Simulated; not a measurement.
# PrSn3, a composed functional: a self-consistent calculation at fixed positions

Program: an electronic-structure code (development build), plane waves with its own PAW datasets. The cell is a slab in vacuum. It was generated, and needn't be a real material.

## Input

Lengths are in Å, energies in eV and positions fractional. Keys for the starting density, mixing and convergence are left out.

```yaml
crystal:
  lattice:
    - [4.59001, 0.0, 0.0]
    - [-0.013764, -4.534035, 0.0]
    - [0.0, 0.0, 19.71201536]
  atoms:
    - { symbol: Pr, position: [0.021339, 0.008988, 0.56879092] }
    - { symbol: Sn, position: [0.471864, 0.517299, 0.55454033] }
    - { symbol: Sn, position: [0.544297, 0.995822, 0.43120908] }
    - { symbol: Sn, position: [0.991556, 0.607661, 0.43341865] }
kpoints:
  mp_grid: { grid: [4, 4, 1], shift: [0.5, 0.0, 0.0] }
magnetization:
  spin_polarized: false
scf:
  occupations: { method: fermi_dirac }
  lower_state_search: "off"
hamiltonian:
  pseudopotentials: { kind: paw }
  xc: { exchange: { b88: 0.41, slater: 0.59 }, correlation: pbe }
efield:
  axis: 3
  dipole_correction: true
  amplitude: 0.226
basis:
  ecutwfc: 420
```

## Result

- Free energy: -24537.0866 eV per cell, -6134.2716 eV per atom (its zero depends on the PAW datasets)
- Energy extrapolated to zero smearing: -24536.7992 eV per cell
- Valence electrons: 55
- k-points at the start of the run: 8
- Spin: not polarised

Electrons near each atom are the smooth valence density's integral over a sphere (radii in Å: Pr 1.40, Sn 1.40). The spheres may overlap, only waves up to 11 Å⁻¹ are summed, and the values aren't ionic charges.

| Atom | Electrons |
|---|---|
| Pr 1 | 10.41 |
| Sn 2 | 12.28 |
| Sn 3 | 12.18 |
| Sn 4 | 12.21 |

Long-wave Fourier components of the smooth valence density, as its integral over the cell times exp(-iG·r), in electrons:

| h k l | d, Å | Re | Im |
|---|---|---|---|
| 0 0 1 | 19.712 | -49.6 | -1.51 |
| 0 0 2 | 9.856 | 35.4 | 2.50 |
| 0 0 3 | 6.571 | -16.5 | -2.62 |
| 0 0 4 | 4.928 | -2.00 | 1.83 |
| 1 0 0 | 4.590 | -1.76 | 0.44 |
| 0 1 0 | 4.534 | 0.08 | 7.67 |
| 1 0 1 | 4.470 | 4.41 | -0.51 |
| 1 0 -1 | 4.470 | -0.68 | -0.17 |
| 0 1 1 | 4.419 | 2.90 | -8.16 |
| 0 1 -1 | 4.419 | -2.27 | -5.75 |
| 1 0 2 | 4.161 | -6.60 | 0.69 |
| 1 0 -2 | 4.161 | 2.38 | -0.54 |
| 0 1 2 | 4.119 | -5.84 | 7.38 |
| 0 1 -2 | 4.119 | 3.21 | 2.68 |

This state isn't known to be the ground state.
